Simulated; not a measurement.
# Gd4Mo2Si4P2, r2SCAN: a self-consistent calculation at fixed positions

Program: an electronic-structure code (development build), plane waves with its own PAW datasets. The cell is a known structure type with other elements put in, at an estimated volume. It was generated, and needn't be a real material.

## Input

Lengths are in Å, energies in eV and positions fractional. Keys for the starting density, mixing and convergence are left out.

```yaml
crystal:
  lattice:
    - [7.204991, 0.0, 0.0]
    - [0.0, 7.204991, 0.0]
    - [0.0, 0.0, 4.328454]
  atoms:
    - { symbol: Gd, position: [0.17667, 0.67667, 0.5] }
    - { symbol: Gd, position: [0.32333, 0.17667, 0.5] }
    - { symbol: Gd, position: [0.82333, 0.32333, 0.5] }
    - { symbol: Gd, position: [0.67667, 0.82333, 0.5] }
    - { symbol: Mo, position: [0.0, 0.0, 0.0] }
    - { symbol: Mo, position: [0.5, 0.5, 0.0] }
    - { symbol: Si, position: [0.37504, 0.87504, 0.0] }
    - { symbol: Si, position: [0.12496, 0.37504, 0.0] }
    - { symbol: Si, position: [0.62496, 0.12496, 0.0] }
    - { symbol: Si, position: [0.87504, 0.62496, 0.0] }
    - { symbol: P, position: [0.0, 0.0, 0.5] }
    - { symbol: P, position: [0.5, 0.5, 0.5] }
kpoints:
  mp_grid: { grid: [3, 3, 4], shift: [0.0, 0.0, 0.5] }
magnetization:
  spin_polarized: false
scf:
  occupations: { method: fermi_dirac }
hamiltonian:
  pseudopotentials: { kind: paw }
  xc: r2scan
basis:
  ecutwfc: 500
```

## Result

- Free energy: -51371.1874 eV per cell, -4280.9323 eV per atom (its zero depends on the PAW datasets)
- Energy extrapolated to zero smearing: -51370.9284 eV per cell
- Valence electrons: 126
- k-points at the start of the run: 18 (the crystal's symmetry wasn't imposed)
- Spin: not polarised

Electrons near each atom are the smooth valence density's integral over a sphere (radii in Å: Gd 1.40, Mo 1.40, Si 1.40, P 1.39). The spheres may overlap, only waves up to 11 Å⁻¹ are summed, and the values aren't ionic charges.

| Atom | Electrons |
|---|---|
| Gd 1 | 15.99 |
| Gd 2 | 15.99 |
| Gd 3 | 15.99 |
| Gd 4 | 15.99 |
| Mo 5 | 12.99 |
| Mo 6 | 12.99 |
| Si 7 | 3.31 |
| Si 8 | 3.31 |
| Si 9 | 3.31 |
| Si 10 | 3.31 |
| P 11 | 5.58 |
| P 12 | 5.58 |

Long-wave Fourier components of the smooth valence density, as its integral over the cell times exp(-iG·r), in electrons:

| h k l | d, Å | Re | Im |
|---|---|---|---|
| 1 1 0 | 5.095 | 12.9 | 0.00 |
| 1 -1 0 | 5.095 | 12.9 | 0.00 |
| 0 0 1 | 4.329 | -30.7 | 0.00 |
| 0 2 0 | 3.603 | -5.94 | 0.00 |
| 2 0 0 | 3.603 | -5.94 | 0.00 |
| 1 1 1 | 3.299 | 18.8 | -0.01 |
| 1 1 -1 | 3.299 | 18.8 | 0.01 |
| 1 -1 1 | 3.299 | 18.8 | 0.01 |
| 1 -1 -1 | 3.299 | 18.8 | -0.01 |
| 1 2 0 | 3.222 | -28.1 | 0.00 |
| 1 -2 0 | 3.222 | 28.1 | 0.00 |
| 2 1 0 | 3.222 | 28.1 | 0.00 |
| 2 -1 0 | 3.222 | -28.1 | 0.00 |
| 0 2 1 | 2.769 | 34.7 | 0.00 |

This state isn't known to be the ground state.
